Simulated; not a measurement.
# LaRhF6, PBE with spin-orbit coupling: a self-consistent calculation at fixed positions

Program: an electronic-structure code (development build), plane waves with its own PAW datasets. The cell is a known structure type with other elements put in, then strained and with its atoms displaced. It was generated, and needn't be a real material.

## Input

Lengths are in Å, energies in eV and positions fractional. Keys for the starting density, mixing and convergence are left out.

```yaml
crystal:
  lattice:
    - [3.39769, 1.938246, 2.097519]
    - [-3.546351, 1.955628, 2.318515]
    - [-0.059277, -4.076364, 2.375983]
  atoms:
    - { symbol: La, position: [0.500608, 0.485784, 0.50528] }
    - { symbol: Rh, position: [0.992518, 0.026191, 0.989627], spin: 1, spin_axis: [-0.01256, -0.86389, 0.50353] }
    - { symbol: F, position: [0.275886, 0.935217, 0.27995] }
    - { symbol: F, position: [0.283338, 0.277893, 0.901007] }
    - { symbol: F, position: [0.913658, 0.270808, 0.286468] }
    - { symbol: F, position: [0.707374, 0.059683, 0.721798] }
    - { symbol: F, position: [0.071179, 0.731359, 0.732482] }
    - { symbol: F, position: [0.724437, 0.740059, 0.078851] }
kpoints:
  mp_grid: { grid: [4, 4, 4], shift: [0.5, 0.0, 0.0] }
magnetization:
  noncollinear: true
  spin_orbit: true
scf:
  occupations: { method: gaussian, width: 0.0343 }
hamiltonian:
  pseudopotentials: { kind: paw_fr }
  xc: pbe
basis:
  ecutwfc: 420
```

## Result

- Free energy: -17511.8386 eV per cell, -2188.9798 eV per atom (its zero depends on the PAW datasets)
- Energy extrapolated to zero smearing: -17511.8386 eV per cell
- Valence electrons: 70
- k-points at the start of the run: 64
- Spin: spinor wavefunctions, with every site's spin moment under 0.01 μB

Electrons near each atom are the smooth valence density's integral over a sphere (radii in Å: La 1.40, Rh 1.40, F 0.96). The spheres may overlap, only waves up to 11 Å⁻¹ are summed, and the values aren't ionic charges.

| Atom | Electrons |
|---|---|
| La 1 | 8.00 |
| Rh 2 | 19.13 |
| F 3 | 6.80 |
| F 4 | 6.91 |
| F 5 | 6.82 |
| F 6 | 6.95 |
| F 7 | 6.79 |
| F 8 | 6.86 |

Long-wave Fourier components of the smooth valence density, as its integral over the cell times exp(-iG·r), in electrons:

| h k l | d, Å | Re | Im |
|---|---|---|---|
| 0 0 1 | 4.627 | 13.2 | 1.89 |
| 0 1 0 | 4.564 | 15.4 | -2.47 |
| 1 0 0 | 4.316 | 12.9 | 1.06 |
| 0 1 -1 | 3.483 | 14.3 | -0.66 |
| 1 -1 0 | 3.467 | 14.5 | 1.72 |
| 1 0 -1 | 3.461 | 13.1 | 0.54 |
| 0 1 1 | 3.057 | 11.2 | -0.09 |
| 1 0 1 | 2.920 | 11.6 | 0.65 |
| 1 1 0 | 2.885 | 9.40 | 0.22 |
| 1 -1 -1 | 2.825 | 17.1 | 0.99 |
| 1 -1 1 | 2.727 | 17.1 | 3.72 |
| 1 1 -1 | 2.695 | 18.0 | 0.37 |
| 0 0 2 | 2.313 | -2.65 | 2.57 |
| 0 2 0 | 2.282 | -1.28 | -0.92 |

This state isn't known to be the ground state.
